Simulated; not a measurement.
# W2Br12S8Sc4Mn2, PBEsol: a self-consistent calculation at fixed positions

Program: an electronic-structure code (development build), plane waves with its own PAW datasets. The cell is a stack of two films. It was generated, and needn't be a real material.

## Input

Lengths are in Å, energies in eV and positions fractional. Keys for the starting density, mixing and convergence are left out.

```yaml
crystal:
  lattice:
    - [7.068813, -0.003157, -0.001396]
    - [3.537139, -6.109097, 0.004453]
    - [-0.003502, -0.014918, 17.71185]
  atoms:
    - { symbol: W, position: [0.130363, 0.870236, 0.140758] }
    - { symbol: W, position: [0.791547, 0.515855, 0.44594] }
    - { symbol: Br, position: [0.129759, 0.153393, 0.218215] }
    - { symbol: Br, position: [0.805007, 0.807032, 0.497345] }
    - { symbol: Br, position: [0.414341, 0.546207, 0.210531] }
    - { symbol: Br, position: [0.080945, 0.218972, 0.499759] }
    - { symbol: Br, position: [0.83353, 0.874781, 0.218016] }
    - { symbol: Br, position: [0.512783, 0.517848, 0.493743] }
    - { symbol: Br, position: [0.127435, 0.538986, 0.079397] }
    - { symbol: Br, position: [0.756093, 0.240283, 0.362572] }
    - { symbol: Br, position: [0.789577, 0.175258, 0.081418] }
    - { symbol: Br, position: [0.450779, 0.810149, 0.37038] }
    - { symbol: Br, position: [0.415218, 0.883966, 0.081444] }
    - { symbol: Br, position: [0.032068, 0.561646, 0.360647] }
    - { symbol: S, position: [0.589306, 0.315973, 0.94514] }
    - { symbol: S, position: [0.943576, 0.097258, 0.730164] }
    - { symbol: S, position: [0.443984, 0.113747, 0.727114] }
    - { symbol: S, position: [0.462048, 0.565632, 0.726148] }
    - { symbol: S, position: [0.625236, 0.762869, 0.945042] }
    - { symbol: S, position: [0.928732, 0.592317, 0.727376] }
    - { symbol: S, position: [0.099471, 0.269572, 0.943368] }
    - { symbol: S, position: [0.102633, 0.742, 0.953795] }
    - { symbol: Sc, position: [0.629755, 0.255103, 0.644544] }
    - { symbol: Sc, position: [0.648268, 0.753604, 0.636549] }
    - { symbol: Sc, position: [0.790818, 0.447818, 0.836792] }
    - { symbol: Sc, position: [0.123173, 0.277844, 0.635289] }
    - { symbol: Mn, position: [0.432347, 0.115814, 0.891048] }
    - { symbol: Mn, position: [0.145984, 0.764612, 0.786267] }
kpoints:
  mp_grid: { grid: [3, 3, 1], shift: [0.5, 0.5, 0.5] }
magnetization:
  spin_polarized: false
scf:
  occupations: { method: fermi_dirac }
  lower_state_search: "off"
hamiltonian:
  pseudopotentials: { kind: paw }
  xc: pbesol
basis:
  ecutwfc: 420
```

## Result

- Free energy: -76619.1552 eV per cell, -2736.3984 eV per atom (its zero depends on the PAW datasets)
- Energy extrapolated to zero smearing: -76618.6488 eV per cell
- Valence electrons: 234
- k-points at the start of the run: 5
- Spin: not polarised

Electrons near each atom are the smooth valence density's integral over a sphere (radii in Å: W 1.40, Br 1.40, S 1.32, Sc 1.40, Mn 1.40). The spheres may overlap, only waves up to 11 Å⁻¹ are summed, and the values aren't ionic charges.

| Atom | Electrons |
|---|---|
| W 1 | 12.44 |
| W 2 | 13.07 |
| Br 3 | 6.09 |
| Br 4 | 6.28 |
| Br 5 | 6.06 |
| Br 6 | 6.36 |
| Br 7 | 6.07 |
| Br 8 | 6.47 |
| Br 9 | 6.01 |
| Br 10 | 6.08 |
| Br 11 | 6.05 |
| Br 12 | 6.07 |
| Br 13 | 6.17 |
| Br 14 | 6.12 |
| S 15 | 5.04 |
| S 16 | 5.37 |
| S 17 | 5.28 |
| S 18 | 5.42 |
| S 19 | 5.09 |
| S 20 | 5.41 |
| S 21 | 5.14 |
| S 22 | 4.85 |
| Sc 23 | 9.66 |
| Sc 24 | 9.53 |
| Sc 25 | 9.33 |
| Sc 26 | 9.60 |
| Mn 27 | 14.25 |
| Mn 28 | 14.25 |

Long-wave Fourier components of the smooth valence density, as its integral over the cell times exp(-iG·r), in electrons:

| h k l | d, Å | Re | Im |
|---|---|---|---|
| 0 0 1 | 17.712 | 2.71 | 27.5 |
| 0 0 2 | 8.856 | -7.27 | -1.85 |
| 1 1 0 | 6.121 | 2.30 | -16.4 |
| 1 0 0 | 6.116 | 7.72 | 6.76 |
| 0 1 0 | 6.107 | -8.28 | 4.21 |
| 0 0 3 | 5.904 | -9.41 | -14.7 |
| 1 1 1 | 5.786 | 8.93 | 5.24 |
| 1 1 -1 | 5.784 | 13.3 | 32.4 |
| 1 0 -1 | 5.783 | 2.71 | -17.2 |
| 1 0 1 | 5.779 | -5.24 | -40.3 |
| 0 1 1 | 5.777 | 36.2 | -1.50 |
| 0 1 -1 | 5.771 | 10.9 | 8.75 |
| 1 1 2 | 5.036 | -13.2 | -26.2 |
| 1 0 -2 | 5.035 | 1.06 | 21.7 |

This state isn't known to be the ground state.
